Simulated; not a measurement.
# Co2Br2O6, PBE +U: a self-consistent calculation at fixed positions

Program: an electronic-structure code (development build), plane waves with its own PAW datasets. The cell is a known structure type with other elements put in, at an estimated volume. It was generated, and needn't be a real material.

## Input

Lengths are in Å, energies in eV and positions fractional. Keys for the starting density, mixing and convergence are left out.

```yaml
crystal:
  lattice:
    - [5.3787743, 0.0, 0.0]
    - [-2.68938715, 4.65815881, 0.0]
    - [0.0, -3.1054346, 5.75476211]
  atoms:
    - { symbol: Co, position: [0.0, 0.0, 0.0] }
    - { symbol: Co, position: [0.5, 0.0, 0.5] }
    - { symbol: Br, position: [0.25, 0.5, 0.75] }
    - { symbol: Br, position: [0.75, 0.5, 0.25] }
    - { symbol: O, position: [0.9734, 0.2234, 0.75] }
    - { symbol: O, position: [0.5266, 0.5, 0.75] }
    - { symbol: O, position: [0.25, 0.7766, 0.75] }
    - { symbol: O, position: [0.0266, 0.7766, 0.25] }
    - { symbol: O, position: [0.4734, 0.5, 0.25] }
    - { symbol: O, position: [0.75, 0.2234, 0.25] }
kpoints:
  mp_grid: { grid: [4, 5, 3], shift: [0.0, 0.5, 0.0] }
magnetization:
  spin_polarized: true
scf:
  occupations: { method: fermi_dirac }
hamiltonian:
  pseudopotentials: { kind: paw }
  xc: pbe
  hubbard:
    projectors: all-electron-ortho-atomic
    sites:
      - { species: Co, l: d, u_eff: 6.33 }
      - { species: O, l: p, u_eff: 0.0 }
    v: [{ species: [Co, O], l: [d, p], v: 1.25, r_cut: 2.921 }]
basis:
  ecutwfc: 420
```

## Result

- Free energy: -19190.3786 eV per cell, -1919.0379 eV per atom (its zero depends on the PAW datasets)
- Energy extrapolated to zero smearing: -19190.3281 eV per cell
- Valence electrons: 84
- k-points at the start of the run: 31
- Spin: collinear
- Total spin moment of the cell: about 1.0 μB

Electrons near each atom are the smooth valence density's integral over a sphere (radii in Å: Co 1.39, Br 1.40, O 0.95). The spheres may overlap, only waves up to 11 Å⁻¹ are summed, and the values aren't ionic charges. The spin moments are the program's own, from other spheres that don't overlap.

| Atom | Electrons | Spin moment, μB |
|---|---|---|
| Co 1 | 15.93 | 1.84 |
| Co 2 | 15.93 | 1.84 |
| Br 3 | 10.77 | -0.12 |
| Br 4 | 10.77 | -0.12 |
| O 5 | 5.95 | -0.21 |
| O 6 | 5.95 | -0.21 |
| O 7 | 5.95 | -0.21 |
| O 8 | 5.95 | -0.21 |
| O 9 | 5.95 | -0.21 |
| O 10 | 5.95 | -0.21 |

Long-wave Fourier components of the smooth valence density, as its integral over the cell times exp(-iG·r), in electrons:

| h k l | d, Å | Re | Im |
|---|---|---|---|
| 0 1 0 | 4.099 | 13.8 | 0.00 |
| 1 0 -1 | 4.099 | 13.8 | 0.00 |
| 1 -1 1 | 4.099 | 13.8 | 0.00 |
| 0 1 -2 | 3.166 | 37.4 | 0.00 |
| 1 0 1 | 3.166 | 37.4 | 0.00 |
| 1 -1 -1 | 3.166 | 37.4 | 0.00 |
| 0 0 2 | 2.877 | -5.44 | 0.00 |
| 1 1 -1 | 2.689 | 17.5 | 0.00 |
| 1 -2 1 | 2.689 | 17.5 | 0.00 |
| 2 -1 0 | 2.689 | 17.5 | 0.00 |
| 1 1 0 | 2.437 | 17.4 | 0.00 |
| 1 1 -2 | 2.437 | -17.4 | 0.00 |
| 1 -2 0 | 2.437 | -17.4 | 0.00 |
| 1 -2 2 | 2.437 | 17.4 | 0.00 |

A later search on this cell and these settings reached a state 2.3 meV per atom lower, so the state above isn't the ground state.
